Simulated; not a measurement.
# Ca3TmB, PBE: a self-consistent calculation at fixed positions

Program: an electronic-structure code (development build), plane waves with its own PAW datasets. The cell is a known structure type with other elements put in, then strained and with its atoms displaced. It was generated, and needn't be a real material.

## Input

Lengths are in Å, energies in eV and positions fractional. Keys for the starting density, mixing and convergence are left out.

```yaml
crystal:
  lattice:
    - [4.696262, 0.043339, -0.006259]
    - [0.043339, 4.641006, 0.031113]
    - [-0.006259, 0.031113, 4.683648]
  atoms:
    - { symbol: Ca, position: [0.94198, 0.494408, 0.518717], spin: 0.6 }
    - { symbol: Ca, position: [0.478663, 0.970478, 0.533757], spin: 0.6 }
    - { symbol: Ca, position: [0.48239, 0.522202, 0.973138], spin: 0.6 }
    - { symbol: Tm, position: [0.059858, 0.961443, 0.017495], spin: 5.0 }
    - { symbol: B, position: [0.480132, 0.521541, 0.47589], spin: 0.6 }
kpoints:
  mp_grid: { grid: [4, 4, 4], shift: [0.5, 0.0, 0.0] }
magnetization:
  spin_polarized: true
scf:
  occupations: { method: cold, width: 0.0244 }
  lower_state_search: "off"
hamiltonian:
  pseudopotentials: { kind: paw }
  xc: pbe
basis:
  ecutwfc: 420
```

## Result

- Free energy: -18512.0642 eV per cell, -3702.4128 eV per atom (its zero depends on the PAW datasets)
- Valence electrons: 56
- Spin: collinear
- Total spin moment of the cell: about -1.4 μB

Electrons near each atom are the smooth valence density's integral over a sphere (radii in Å: Ca 1.40, Tm 1.40, B 1.15). The spheres may overlap, only waves up to 11 Å⁻¹ are summed, and the values aren't ionic charges. The spin moments are the program's own, from other spheres that don't overlap.

| Atom | Electrons | Spin moment, μB |
|---|---|---|
| Ca 1 | 8.88 | -0.01 |
| Ca 2 | 8.98 | -0.01 |
| Ca 3 | 8.92 | 0.00 |
| Tm 4 | 21.01 | -1.20 |
| B 5 | 2.91 | -0.06 |

Long-wave Fourier components of the smooth valence density, as its integral over the cell times exp(-iG·r), in electrons:

| h k l | d, Å | Re | Im |
|---|---|---|---|
| 1 0 0 | 4.696 | 7.45 | -6.51 |
| 0 0 1 | 4.683 | 9.18 | 1.28 |
| 0 1 0 | 4.640 | 8.54 | 7.14 |
| 1 1 0 | 3.332 | 13.0 | -6.72 |
| 1 0 -1 | 3.321 | 12.0 | -4.86 |
| 0 1 1 | 3.318 | 12.1 | 1.67 |
| 1 0 1 | 3.311 | 10.7 | -10.9 |
| 0 1 -1 | 3.274 | 11.8 | 5.58 |
| 1 -1 0 | 3.270 | 9.14 | -9.25 |
| 1 1 1 | 2.725 | 28.4 | -0.97 |
| 1 1 -1 | 2.705 | 27.5 | 3.97 |
| 1 -1 -1 | 2.696 | 26.4 | -3.89 |
| 1 -1 1 | 2.667 | 24.3 | -8.38 |
| 2 0 0 | 2.348 | 22.7 | -4.07 |

This state isn't known to be the ground state. An open f shell has many self-consistent states, and a run often ends in a higher one.
